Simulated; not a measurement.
# Ba2YO6Mo, B3LYP: a self-consistent calculation at fixed positions

Program: an electronic-structure code (development build), plane waves with its own PAW datasets. The cell is a known structure type with other elements put in, at an estimated volume. It was generated, and needn't be a real material.

## Input

Lengths are in Å, energies in eV and positions fractional. Keys for the starting density, mixing and convergence are left out.

```yaml
crystal:
  lattice:
    - [0.0, 4.203564, 4.203564]
    - [4.203564, 0.0, 4.203564]
    - [4.203564, 4.203564, 0.0]
  atoms:
    - { symbol: Ba, position: [0.25, 0.25, 0.25] }
    - { symbol: Ba, position: [0.75, 0.75, 0.75] }
    - { symbol: "Y", position: [0.5, 0.5, 0.5] }
    - { symbol: O, position: [0.75, 0.25, 0.25] }
    - { symbol: O, position: [0.25, 0.75, 0.25] }
    - { symbol: O, position: [0.25, 0.75, 0.75] }
    - { symbol: O, position: [0.75, 0.25, 0.75] }
    - { symbol: O, position: [0.25, 0.25, 0.75] }
    - { symbol: O, position: [0.75, 0.75, 0.25] }
    - { symbol: Mo, position: [0.0, 0.0, 0.0] }
kpoints:
  mp_grid: { grid: [2, 2, 2], shift: [0, 0, 0] }
magnetization:
  spin_polarized: false
scf:
  occupations: { method: fermi_dirac }
hamiltonian:
  pseudopotentials: { kind: paw }
  xc: b3lyp
basis:
  ecutwfc: 420
```

## Result

The hybrid ran on the mesh above. Its free energy and density were then corrected to a 4×4×4 mesh, by adding the change that a BLYP run showed between the two meshes.

- Free energy: -24187.2257 eV per cell, -2418.7226 eV per atom (its zero depends on the PAW datasets)
- Valence electrons: 81
- k-points at the start of the run: 3
- Spin: not polarised

Electrons near each atom are the smooth valence density's integral over a sphere (radii in Å: Ba 1.40, Y 1.40, O 0.95, Mo 1.40). The spheres may overlap, only waves up to 11 Å⁻¹ are summed, and the values aren't ionic charges.

| Atom | Electrons |
|---|---|
| Ba 1 | 7.35 |
| Ba 2 | 7.35 |
| Y 3 | 9.63 |
| O 4 | 5.72 |
| O 5 | 5.72 |
| O 6 | 5.72 |
| O 7 | 5.72 |
| O 8 | 5.72 |
| O 9 | 5.72 |
| Mo 10 | 12.52 |

Long-wave Fourier components of the smooth valence density, as its integral over the cell times exp(-iG·r), in electrons:

| h k l | d, Å | Re | Im |
|---|---|---|---|
| 0 0 1 | 4.854 | 2.64 | 0.00 |
| 0 1 0 | 4.854 | 2.64 | 0.00 |
| 1 0 0 | 4.854 | 2.64 | 0.00 |
| 1 1 1 | 4.854 | 2.64 | 0.00 |
| 0 1 1 | 4.204 | 16.6 | 0.00 |
| 1 0 1 | 4.204 | 16.6 | 0.00 |
| 1 1 0 | 4.204 | 16.6 | 0.00 |
| 1 2 1 | 2.972 | 10.3 | 0.00 |
| 2 1 1 | 2.972 | 10.3 | 0.00 |
| 0 1 -1 | 2.972 | 10.3 | 0.00 |
| 1 0 -1 | 2.972 | 10.3 | 0.00 |
| 1 1 2 | 2.972 | 10.3 | 0.00 |
| 1 -1 0 | 2.972 | 10.3 | 0.00 |
| 0 1 2 | 2.535 | 1.83 | 0.00 |

This state isn't known to be the ground state.
